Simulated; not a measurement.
# Cl4Sm6Si4, PBE: a self-consistent calculation at fixed positions

Program: an electronic-structure code (development build), plane waves with its own PAW datasets. The cell is a known structure type with other elements put in, then strained and with its atoms displaced. It was generated, and needn't be a real material.

## Input

Lengths are in Å, energies in eV and positions fractional. Keys for the starting density, mixing and convergence are left out.

```yaml
crystal:
  lattice:
    - [4.363004, 0.063283, -0.019973]
    - [2.099688, -5.592596, -0.064798]
    - [0.064718, -0.13738, -14.294734]
  atoms:
    - { symbol: Cl, position: [0.870989, 0.354117, 0.760904] }
    - { symbol: Cl, position: [0.185225, 0.641904, 0.249861] }
    - { symbol: Sm, position: [0.543629, 0.957703, 0.758748] }
    - { symbol: Sm, position: [0.470324, 0.00239, 0.230916] }
    - { symbol: Si, position: [0.925697, 0.130115, 0.911922] }
    - { symbol: Si, position: [0.076172, 0.944161, 0.406495] }
    - { symbol: Si, position: [0.05759, 0.871098, 0.065214] }
    - { symbol: Si, position: [0.897826, 0.133521, 0.587698] }
    - { symbol: Cl, position: [0.483423, 0.936864, 0.997799] }
    - { symbol: Cl, position: [0.535368, 0.009812, 0.516623] }
    - { symbol: Sm, position: [0.212098, 0.531275, 0.890193] }
    - { symbol: Sm, position: [0.739563, 0.455766, 0.403625] }
    - { symbol: Sm, position: [0.69819, 0.460713, 0.089653] }
    - { symbol: Sm, position: [0.193467, 0.540807, 0.586275] }
kpoints:
  mp_grid: { grid: [5, 3, 2], shift: [0.0, 0.5, 0.0] }
magnetization:
  spin_polarized: false
scf:
  occupations: { method: fermi_dirac }
  lower_state_search: "off"
hamiltonian:
  pseudopotentials: { kind: paw }
  xc: pbe
basis:
  ecutwfc: 420
```

## Result

- Free energy: -56305.6353 eV per cell, -4021.8311 eV per atom (its zero depends on the PAW datasets)
- Energy extrapolated to zero smearing: -56303.2105 eV per cell
- Valence electrons: 140
- k-points at the start of the run: 16
- Spin: not polarised

Electrons near each atom are the smooth valence density's integral over a sphere (radii in Å: Cl 1.28, Sm 1.40, Si 1.40). The spheres may overlap, only waves up to 11 Å⁻¹ are summed, and the values aren't ionic charges.

| Atom | Electrons |
|---|---|
| Cl 1 | 6.27 |
| Cl 2 | 6.23 |
| Sm 3 | 13.67 |
| Sm 4 | 13.68 |
| Si 5 | 3.26 |
| Si 6 | 3.08 |
| Si 7 | 3.38 |
| Si 8 | 3.30 |
| Cl 9 | 6.33 |
| Cl 10 | 6.29 |
| Sm 11 | 13.73 |
| Sm 12 | 13.71 |
| Sm 13 | 13.71 |
| Sm 14 | 13.70 |

Long-wave Fourier components of the smooth valence density, as its integral over the cell times exp(-iG·r), in electrons:

| h k l | d, Å | Re | Im |
|---|---|---|---|
| 0 0 1 | 14.292 | 2.57 | 2.00 |
| 0 0 2 | 7.146 | -0.96 | 0.49 |
| 0 1 0 | 5.622 | -12.4 | 2.89 |
| 0 1 1 | 5.267 | 3.51 | 2.19 |
| 0 1 -1 | 5.197 | -0.06 | 3.33 |
| 0 0 3 | 4.764 | -9.37 | 0.43 |
| 0 1 2 | 4.461 | -18.4 | -5.34 |
| 0 1 -2 | 4.377 | -21.0 | 1.56 |
| 1 0 0 | 4.107 | -16.0 | 1.35 |
| 1 1 0 | 4.027 | -11.3 | -1.31 |
| 1 0 1 | 3.949 | 4.11 | 5.76 |
| 1 0 -1 | 3.945 | -13.9 | -7.99 |
| 1 1 1 | 3.892 | -14.7 | -11.4 |
| 1 1 -1 | 3.860 | 16.6 | 4.62 |

This state isn't known to be the ground state.
